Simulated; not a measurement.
# HoGa3, LDA with spin-orbit coupling: a self-consistent calculation at fixed positions

Program: an electronic-structure code (development build), plane waves with its own PAW datasets. The cell is strained, with displaced atoms. It was generated, and needn't be a real material.

## Input

Lengths are in Å, energies in eV and positions fractional. Keys for the starting density, mixing and convergence are left out.

```yaml
crystal:
  lattice:
    - [4.196889, -0.010623, 0.027372]
    - [-0.010623, 4.156273, 0.049516]
    - [0.027372, 0.049516, 4.2218]
  atoms:
    - { symbol: Ho, position: [0.975959, 0.994845, 0.978907], spin: 4, spin_axis: [0.99998, -0.00253, 0.00652] }
    - { symbol: Ga, position: [0.007028, 0.515134, 0.494182] }
    - { symbol: Ga, position: [0.461572, 0.01676, 0.503804] }
    - { symbol: Ga, position: [0.524748, 0.509895, 0.984695] }
kpoints:
  mp_grid: { grid: [4, 4, 4], shift: [0.0, 0.0, 0.5] }
magnetization:
  noncollinear: true
  spin_orbit: true
scf:
  occupations: { method: gaussian, width: 0.1205 }
hamiltonian:
  pseudopotentials: { kind: paw_fr }
  xc: lda
basis:
  ecutwfc: 420
```

## Result

- Free energy: -22235.4523 eV per cell, -5558.8631 eV per atom (its zero depends on the PAW datasets)
- Energy extrapolated to zero smearing: -22235.4313 eV per cell
- Valence electrons: 60
- k-points at the start of the run: 64
- Spin: spinor wavefunctions
- Total spin moment of the cell: about (2.0, 1.9, -1.9) μB

Electrons near each atom are the smooth valence density's integral over a sphere (radii in Å: Ho 1.40, Ga 1.40). The spheres may overlap, only waves up to 11 Å⁻¹ are summed, and the values aren't ionic charges. The spin moments are the program's own, under a smooth weight round each atom that overlaps its neighbours', so an atom can show some of a neighbour's spin and they needn't add up to the total.

| Atom | Electrons | Spin moment (x, y, z), μB |
|---|---|---|
| Ho 1 | 19.09 | 1.96, 1.92, -1.85 |
| Ga 2 | 12.07 | -0.01, -0.01, 0.01 |
| Ga 3 | 12.08 | -0.01, -0.01, 0.01 |
| Ga 4 | 12.09 | -0.01, -0.01, 0.01 |

Long-wave Fourier components of the smooth valence density, as its integral over the cell times exp(-iG·r), in electrons:

| h k l | d, Å | Re | Im |
|---|---|---|---|
| 0 0 1 | 4.221 | 5.61 | 3.06 |
| 1 0 0 | 4.197 | 6.01 | 1.12 |
| 0 1 0 | 4.155 | 5.73 | 1.09 |
| 0 1 1 | 2.997 | 4.25 | 2.56 |
| 1 0 1 | 2.996 | 3.63 | 6.36 |
| 1 -1 0 | 2.961 | 4.73 | -2.80 |
| 1 0 -1 | 2.957 | 4.29 | 5.60 |
| 1 1 0 | 2.945 | 4.01 | 0.51 |
| 0 1 -1 | 2.927 | 4.25 | -0.36 |
| 1 1 1 | 2.445 | 34.7 | 2.64 |
| 1 -1 -1 | 2.433 | 34.6 | 1.35 |
| 1 -1 1 | 2.415 | 34.3 | 6.04 |
| 1 1 -1 | 2.386 | 34.1 | -1.99 |
| 0 0 2 | 2.110 | 31.0 | 4.15 |

This state isn't known to be the ground state. An open f shell has many self-consistent states, and a run often ends in a higher one.
